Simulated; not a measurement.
# Se2Nd2, PBE +U: a self-consistent calculation at fixed positions

Program: an electronic-structure code (development build), plane waves with its own PAW datasets. The cell matches entry 1537356 of the Crystallography Open Database, at 1.027 times its volume per atom.

## Input

Lengths are in Å, energies in eV and positions fractional. Keys for the starting density, mixing and convergence are left out.

```yaml
crystal:
  lattice:
    - [0.0, 5.93073027, 5.93073027]
    - [2.96536514, 0.0, 2.96536514]
    - [2.96536514, 2.96536514, 0.0]
  atoms:
    - { symbol: Se, position: [0.25, 0.5, 0.5] }
    - { symbol: Se, position: [0.75, 0.5, 0.5] }
    - { symbol: Nd, position: [0.0, 0.0, 0.0], spin: 2.1 }
    - { symbol: Nd, position: [0.5, 0.0, 0.0], spin: 2.1 }
  symmetry: { detect: false, time_reversal: true }
kpoints:
  mp_grid: { grid: [3, 5, 5], shift: [0.0, 0.0, 0.0] }
magnetization:
  spin_polarized: true
scf:
  occupations: { method: cold, width: 0.0596 }
hamiltonian:
  pseudopotentials: { kind: paw }
  xc: pbe
  hubbard:
    projectors: all-electron-ortho-atomic
    sites: [{ species: Nd, l: f, u_eff: 2.82 }]
basis:
  ecutwfc: 420
```

## Result

- Free energy: -25606.8725 eV per cell, -6401.7181 eV per atom (its zero depends on the PAW datasets)
- Energy extrapolated to zero smearing: -25606.8728 eV per cell
- Valence electrons: 60
- k-points at the start of the run: 38
- Spin: collinear
- Total spin moment of the cell: about 7.3 μB

Electrons near each atom are the smooth valence density's integral over a sphere (radii in Å: Se 1.40, Nd 1.40). The spheres may overlap, only waves up to 11 Å⁻¹ are summed, and the values aren't ionic charges. The spin moments are the program's own, from other spheres that don't overlap.

| Atom | Electrons | Spin moment, μB |
|---|---|---|
| Se 1 | 15.25 | -0.03 |
| Se 2 | 15.25 | -0.03 |
| Nd 3 | 11.57 | 3.42 |
| Nd 4 | 11.57 | 3.42 |

Long-wave Fourier components of the smooth valence density, as its integral over the cell times exp(-iG·r), in electrons:

| h k l | d, Å | Re | Im |
|---|---|---|---|
| 0 0 1 | 3.424 | -8.32 | 0.00 |
| 0 1 0 | 3.424 | -8.32 | 0.00 |
| 2 1 1 | 3.424 | -8.33 | 0.00 |
| 2 0 0 | 3.424 | -8.33 | 0.00 |
| 0 1 1 | 2.965 | 34.8 | 0.00 |
| 2 0 1 | 2.965 | 34.7 | 0.00 |
| 2 1 0 | 2.965 | 34.7 | 0.00 |
| 0 1 -1 | 2.097 | 23.5 | 0.00 |
| 2 1 2 | 2.097 | 23.5 | 0.00 |
| 2 2 1 | 2.097 | 23.5 | 0.00 |
| 2 0 -1 | 2.097 | 23.5 | 0.00 |
| 2 -1 0 | 2.097 | 23.5 | 0.00 |
| 4 1 1 | 2.097 | 23.5 | 0.00 |
| 2 2 2 | 1.788 | -9.01 | 0.00 |

This state isn't known to be the ground state. An open f shell has many self-consistent states, and a run often ends in a higher one.
